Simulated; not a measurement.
# Ce2Re2O6, r2SCAN +U: a self-consistent calculation at fixed positions

Program: an electronic-structure code (development build), plane waves with its own PAW datasets. The cell is a known structure type with other elements put in, at an estimated volume. It was generated, and needn't be a real material.

## Input

Lengths are in Å, energies in eV and positions fractional. Keys for the starting density, mixing and convergence are left out.

```yaml
crystal:
  lattice:
    - [2.813286, 1.62425, 4.5592]
    - [-2.813286, 1.62425, 4.5592]
    - [0.0, -3.2485, 4.5592]
  atoms:
    - { symbol: Ce, position: [0.25, 0.25, 0.25] }
    - { symbol: Ce, position: [0.75, 0.75, 0.75] }
    - { symbol: Re, position: [0.0, 0.0, 0.0] }
    - { symbol: Re, position: [0.5, 0.5, 0.5] }
    - { symbol: O, position: [0.30786, 0.19204, 0.75] }
    - { symbol: O, position: [0.75, 0.30786, 0.19204] }
    - { symbol: O, position: [0.19204, 0.75, 0.30786] }
    - { symbol: O, position: [0.69214, 0.80796, 0.25] }
    - { symbol: O, position: [0.25, 0.69214, 0.80796] }
    - { symbol: O, position: [0.80796, 0.25, 0.69214] }
kpoints:
  mp_grid: { grid: [4, 4, 4], shift: [0.0, 0.0, 0.0] }
magnetization:
  spin_polarized: false
scf:
  occupations: { method: gaussian, width: 0.1987 }
hamiltonian:
  pseudopotentials: { kind: paw }
  xc: r2scan
  hubbard:
    projectors: all-electron-ortho-atomic
    sites:
      - { species: Ce, l: f, u_eff: 5.32 }
      - { species: Re, l: d, u_eff: 0.53 }
basis:
  ecutwfc: 500
```

## Result

- Free energy: -38353.1474 eV per cell, -3835.3147 eV per atom (its zero depends on the PAW datasets)
- Energy extrapolated to zero smearing: -38353.0421 eV per cell
- Valence electrons: 90
- k-points at the start of the run: 14
- Spin: not polarised

Electrons near each atom are the smooth valence density's integral over a sphere (radii in Å: Ce 1.40, Re 1.40, O 0.95). The spheres may overlap, only waves up to 11 Å⁻¹ are summed, and the values aren't ionic charges.

| Atom | Electrons |
|---|---|
| Ce 1 | 9.27 |
| Ce 2 | 9.27 |
| Re 3 | 14.33 |
| Re 4 | 14.32 |
| O 5 | 5.81 |
| O 6 | 5.81 |
| O 7 | 5.81 |
| O 8 | 5.81 |
| O 9 | 5.81 |
| O 10 | 5.81 |

Eigenvalues of the Hubbard occupation matrices (for one spin):

- Ce 1 4f: 0.01 0.01 0.01 0.01 0.01 0.01 0.59
- Ce 2 4f: 0.01 0.01 0.01 0.01 0.01 0.01 0.59
- Re 3 5d: 0.31 0.31 0.63 0.73 0.73
- Re 4 5d: 0.32 0.32 0.69 0.69 0.69

Long-wave Fourier components of the smooth valence density, as its integral over the cell times exp(-iG·r), in electrons:

| h k l | d, Å | Re | Im |
|---|---|---|---|
| 1 1 0 | 3.968 | 16.3 | 0.00 |
| 0 1 1 | 3.968 | 16.3 | 0.00 |
| 1 0 1 | 3.968 | 16.3 | 0.00 |
| 0 1 -1 | 2.813 | 13.9 | 0.00 |
| 1 0 -1 | 2.813 | 13.9 | 0.00 |
| 1 -1 0 | 2.813 | 13.9 | 0.00 |
| 1 2 1 | 2.799 | 15.9 | 0.00 |
| 2 1 1 | 2.799 | 15.9 | 0.00 |
| 1 1 2 | 2.799 | 15.9 | 0.00 |
| 1 2 0 | 2.394 | -10.4 | 0.00 |
| 2 1 0 | 2.394 | 10.4 | 0.00 |
| 0 1 2 | 2.394 | -10.4 | 0.00 |
| 0 2 1 | 2.394 | 10.4 | 0.00 |
| 1 0 2 | 2.394 | 10.4 | 0.00 |

This state isn't known to be the ground state.
